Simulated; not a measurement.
# Ag4Ba4, PBEsol: a self-consistent calculation at fixed positions

Program: an electronic-structure code (development build), plane waves with its own PAW datasets. The cell matches entry 2105337 of the Crystallography Open Database, at 0.973 times its volume per atom.

## Input

Lengths are in Å, energies in eV and positions fractional. Keys for the starting density, mixing and convergence are left out.

```yaml
crystal:
  lattice:
    - [8.57831, 0.0, 0.0]
    - [0.0, 4.936715, 0.0]
    - [0.0, 0.0, 6.590544]
  atoms:
    - { symbol: Ag, position: [0.033, 0.25, 0.631] }
    - { symbol: Ag, position: [0.467, 0.75, 0.131] }
    - { symbol: Ag, position: [0.533, 0.25, 0.869] }
    - { symbol: Ag, position: [0.967, 0.75, 0.369] }
    - { symbol: Ba, position: [0.18, 0.25, 0.129] }
    - { symbol: Ba, position: [0.32, 0.75, 0.629] }
    - { symbol: Ba, position: [0.68, 0.25, 0.371] }
    - { symbol: Ba, position: [0.82, 0.75, 0.871] }
kpoints:
  mp_grid: { grid: [2, 4, 3], shift: [0.5, 0.5, 0.5] }
magnetization:
  spin_polarized: false
scf:
  occupations: { method: fermi_dirac }
  lower_state_search: "off"
hamiltonian:
  pseudopotentials: { kind: paw }
  xc: pbesol
basis:
  ecutwfc: 420
```

## Result

- Free energy: -53541.3126 eV per cell, -6692.6641 eV per atom (its zero depends on the PAW datasets)
- Energy extrapolated to zero smearing: -53541.1970 eV per cell
- Valence electrons: 116
- k-points at the start of the run: 4
- Spin: not polarised

Electrons near each atom are the smooth valence density's integral over a sphere (radii in Å: Ag 1.40, Ba 1.40). The spheres may overlap, only waves up to 11 Å⁻¹ are summed, and the values aren't ionic charges.

| Atom | Electrons |
|---|---|
| Ag 1 | 18.01 |
| Ag 2 | 18.01 |
| Ag 3 | 18.01 |
| Ag 4 | 18.01 |
| Ba 5 | 7.35 |
| Ba 6 | 7.35 |
| Ba 7 | 7.35 |
| Ba 8 | 7.35 |

Long-wave Fourier components of the smooth valence density, as the integral over the cell of the density times exp(-iG·r), in electrons:

| h k l | d, Å | Re | Im |
|---|---|---|---|
| 1 0 1 | 5.226 | -36.1 | 0.00 |
| 1 0 -1 | 5.226 | -36.1 | 0.00 |
| 2 0 0 | 4.289 | 42.3 | 0.00 |
| 0 1 1 | 3.951 | 29.0 | 0.00 |
| 0 1 -1 | 3.951 | -29.0 | 0.00 |
| 2 0 1 | 3.595 | 6.68 | 0.00 |
| 2 0 -1 | 3.595 | -6.68 | 0.00 |
| 1 1 1 | 3.589 | -3.33 | 0.00 |
| 1 1 -1 | 3.589 | -3.33 | 0.00 |
| 1 -1 1 | 3.589 | 3.33 | 0.00 |
| 1 -1 -1 | 3.589 | 3.33 | 0.00 |
| 0 0 2 | 3.295 | -5.09 | 0.00 |
| 2 1 0 | 3.238 | -33.4 | 0.00 |
| 2 -1 0 | 3.238 | 33.4 | 0.00 |

This state isn't known to be the ground state.
